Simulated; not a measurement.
# Ge2Mo2Br2, LDA: a self-consistent calculation at fixed positions

Program: an electronic-structure code (development build), plane waves with its own PAW datasets. The cell is a known structure type with other elements put in, at an estimated volume. It was generated, and needn't be a real material.

## Input

Lengths are in Å, energies in eV and positions fractional. Keys for the starting density, mixing and convergence are left out.

```yaml
crystal:
  lattice:
    - [3.892144, 0.0, 0.0]
    - [0.0, 3.892144, 0.0]
    - [0.0, 0.0, 7.981013]
  atoms:
    - { symbol: Ge, position: [0.0, 0.5, 0.14] }
    - { symbol: Ge, position: [0.5, 0.0, 0.86] }
    - { symbol: Mo, position: [0.0, 0.0, 0.0] }
    - { symbol: Mo, position: [0.5, 0.5, 0.0] }
    - { symbol: Br, position: [0.0, 0.5, 0.67] }
    - { symbol: Br, position: [0.5, 0.0, 0.33] }
kpoints:
  mp_grid: { grid: [5, 5, 3], shift: [0.5, 0.5, 0.5] }
magnetization:
  spin_polarized: false
scf:
  occupations: { method: fermi_dirac }
  lower_state_search: "off"
hamiltonian:
  pseudopotentials: { kind: paw }
  xc: lda
basis:
  ecutwfc: 420
```

## Result

- Free energy: -23497.6880 eV per cell, -3916.2813 eV per atom (its zero depends on the PAW datasets)
- Energy extrapolated to zero smearing: -23497.5935 eV per cell
- Valence electrons: 70
- k-points at the start of the run: 12
- Spin: not polarised

Electrons near each atom are the smooth valence density's integral over a sphere (radii in Å: Ge 1.40, Mo 1.40, Br 1.40). The spheres may overlap, only waves up to 11 Å⁻¹ are summed, and the values aren't ionic charges.

| Atom | Electrons |
|---|---|
| Ge 1 | 14.14 |
| Ge 2 | 14.14 |
| Mo 3 | 13.52 |
| Mo 4 | 13.52 |
| Br 5 | 5.98 |
| Br 6 | 5.98 |

Long-wave Fourier components of the smooth valence density, as its integral over the cell times exp(-iG·r), in electrons:

| h k l | d, Å | Re | Im |
|---|---|---|---|
| 0 0 1 | 7.981 | 36.2 | 0.00 |
| 0 0 2 | 3.990 | 11.3 | 0.00 |
| 0 1 1 | 3.498 | 0.00 | 9.74 |
| 0 1 -1 | 3.498 | 0.00 | -9.74 |
| 1 0 1 | 3.498 | 0.00 | -9.74 |
| 1 0 -1 | 3.498 | 0.00 | 9.74 |
| 0 1 2 | 2.786 | 0.00 | 22.5 |
| 0 1 -2 | 2.786 | 0.00 | -22.5 |
| 1 0 2 | 2.786 | 0.00 | -22.5 |
| 1 0 -2 | 2.786 | 0.00 | 22.5 |
| 1 1 0 | 2.752 | -8.90 | 0.00 |
| 1 -1 0 | 2.752 | -8.90 | 0.00 |
| 0 0 3 | 2.660 | 2.34 | 0.00 |
| 1 1 1 | 2.602 | 3.70 | 0.00 |

This state isn't known to be the ground state.
